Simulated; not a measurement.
# Tl3Pt3, a composed functional: a self-consistent calculation at fixed positions

Program: an electronic-structure code (development build), plane waves with its own PAW datasets. The cell is strained, with displaced atoms. It was generated, and needn't be a real material.

## Input

Lengths are in Å, energies in eV and positions fractional. Keys for the starting density, mixing and convergence are left out.

```yaml
crystal:
  lattice:
    - [2.916586, 4.905283, -0.017865]
    - [-2.852439, 4.868248, 0.012019]
    - [-0.024734, -0.002794, 4.529491]
  atoms:
    - { symbol: Tl, position: [0.494293, 0.494282, 0.996181] }
    - { symbol: Tl, position: [0.506286, 0.003564, 0.986008] }
    - { symbol: Tl, position: [0.007005, 0.499202, 0.005024] }
    - { symbol: Pt, position: [0.99719, 0.022961, 0.019127] }
    - { symbol: Pt, position: [0.336646, 0.324181, 0.502906] }
    - { symbol: Pt, position: [0.682524, 0.644177, 0.508439] }
kpoints:
  mp_grid: { grid: [2, 2, 3], shift: [0, 0, 0] }
magnetization:
  spin_polarized: false
scf:
  occupations: { method: fermi_dirac }
hamiltonian:
  pseudopotentials: { kind: paw }
  xc:
    exchange: pbe
    correlation: pbe
    exx: [{ coeff: 0.151, omega: 0.575 }, { coeff: 0.081 }]
basis:
  ecutwfc: 420
```

## Result

The hybrid ran on the mesh above. Its free energy and density were then corrected to a 4×4×4 mesh, by adding the change that a PBE run showed between the two meshes.

- Free energy: -71902.0370 eV per cell, -11983.6728 eV per atom (its zero depends on the PAW datasets)
- Valence electrons: 93
- k-points at the start of the run: 8
- Spin: not polarised

Electrons near each atom are the smooth valence density's integral over a sphere (radii in Å: Tl 1.40, Pt 1.40). The spheres may overlap, only waves up to 11 Å⁻¹ are summed, and the values aren't ionic charges.

| Atom | Electrons |
|---|---|
| Tl 1 | 11.57 |
| Tl 2 | 11.54 |
| Tl 3 | 11.57 |
| Pt 4 | 16.89 |
| Pt 5 | 16.97 |
| Pt 6 | 16.92 |

Long-wave Fourier components of the smooth valence density, as its integral over the cell times exp(-iG·r), in electrons:

| h k l | d, Å | Re | Im |
|---|---|---|---|
| 1 0 0 | 4.996 | -8.89 | 0.69 |
| 0 1 0 | 4.940 | -11.0 | -4.34 |
| 1 1 0 | 4.886 | -9.87 | -0.73 |
| 0 0 1 | 4.529 | 14.0 | 0.10 |
| 1 0 -1 | 3.372 | 15.8 | 2.16 |
| 0 1 1 | 3.353 | 16.3 | -2.11 |
| 1 0 1 | 3.339 | 14.9 | -3.65 |
| 0 1 -1 | 3.324 | 17.1 | 0.24 |
| 1 1 -1 | 3.324 | 15.7 | 2.33 |
| 1 1 1 | 3.320 | 16.0 | -1.80 |
| 1 -1 0 | 2.884 | 24.4 | -1.17 |
| 2 1 0 | 2.852 | 24.6 | -2.41 |
| 1 2 0 | 2.821 | 23.8 | -0.33 |
| 2 0 0 | 2.498 | 15.3 | 1.02 |

This state isn't known to be the ground state.
